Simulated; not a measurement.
# Cu2O4Ga2, r2SCAN +U with spin-orbit coupling: a self-consistent calculation at fixed positions

Program: an electronic-structure code (development build), plane waves with its own PAW datasets. The cell is strained, with displaced atoms. It was generated, and needn't be a real material.

## Input

Lengths are in Å, energies in eV and positions fractional. Keys for the starting density, mixing and convergence are left out.

```yaml
crystal:
  lattice:
    - [1.498513, 2.544123, 0.00299]
    - [-1.535605, 2.565538, -0.034395]
    - [0.142052, -0.068893, 11.373853]
  atoms:
    - { symbol: Cu, position: [0.33263, 0.321437, 0.249651], spin: 1, spin_axis: [0.01249, -0.00606, 0.9999] }
    - { symbol: Cu, position: [0.673905, 0.668944, 0.745184], spin: 1, spin_axis: [0.01249, -0.00606, 0.9999] }
    - { symbol: O, position: [0.348517, 0.330106, 0.091327] }
    - { symbol: O, position: [0.656459, 0.669896, 0.589766] }
    - { symbol: O, position: [0.330299, 0.328821, 0.40844] }
    - { symbol: O, position: [0.672788, 0.641957, 0.912512] }
    - { symbol: Ga, position: [0.990992, 0.99555, 0.996887] }
    - { symbol: Ga, position: [0.00732, 0.984277, 0.497052] }
kpoints:
  mp_grid: { grid: [7, 7, 2], shift: [0.5, 0.0, 0.0] }
magnetization:
  noncollinear: true
  spin_orbit: true
scf:
  occupations: { method: fermi_dirac }
hamiltonian:
  pseudopotentials: { kind: paw_fr }
  xc: r2scan
  hubbard:
    projectors: all-electron-ortho-atomic
    sites: [{ species: Cu, l: d, u_eff: 2.53 }]
basis:
  ecutwfc: 500
```

## Result

- Free energy: -23109.6636 eV per cell, -2888.7079 eV per atom (its zero depends on the PAW datasets)
- Energy extrapolated to zero smearing: -23109.6635 eV per cell
- Valence electrons: 88
- k-points at the start of the run: 98
- Spin: spinor wavefunctions, with every site's spin moment under 0.01 μB

Electrons near each atom are the smooth valence density's integral over a sphere (radii in Å: Cu 1.40, O 0.95, Ga 1.40). The spheres may overlap, only waves up to 11 Å⁻¹ are summed, and the values aren't ionic charges.

| Atom | Electrons |
|---|---|
| Cu 1 | 19.16 |
| Cu 2 | 19.03 |
| O 3 | 5.80 |
| O 4 | 5.82 |
| O 5 | 5.81 |
| O 6 | 5.79 |
| Ga 7 | 12.77 |
| Ga 8 | 12.73 |

Eigenvalues of the Hubbard occupation matrices (spin and orbital together):

- Cu 1 3d: 0.87 0.87 1.00 1.00 1.00 1.00 1.00 1.00 1.00 1.00
- Cu 2 3d: 0.87 0.87 1.00 1.00 1.00 1.00 1.00 1.00 1.00 1.00

Long-wave Fourier components of the smooth valence density, as the integral over the cell of the density times exp(-iG·r), in electrons:

| h k l | d, Å | Re | Im |
|---|---|---|---|
| 0 0 1 | 11.371 | -0.46 | -0.18 |
| 0 0 2 | 5.685 | -2.68 | -0.36 |
| 0 0 3 | 3.790 | 1.58 | 0.16 |
| 0 0 4 | 2.843 | 34.8 | 3.30 |
| 0 1 0 | 2.624 | -4.36 | 0.27 |
| 1 0 0 | 2.592 | -4.82 | 0.47 |
| 0 1 -1 | 2.573 | 30.9 | -0.28 |
| 1 1 0 | 2.554 | -5.91 | 0.73 |
| 0 1 1 | 2.542 | -31.3 | -2.22 |
| 1 0 1 | 2.536 | -30.6 | 1.51 |
| 1 0 -1 | 2.519 | 30.7 | 0.22 |
| 1 1 -1 | 2.499 | -28.7 | 0.16 |
| 1 1 1 | 2.486 | 30.1 | 1.19 |
| 0 1 -2 | 2.408 | 23.5 | 0.86 |

This state isn't known to be the ground state.
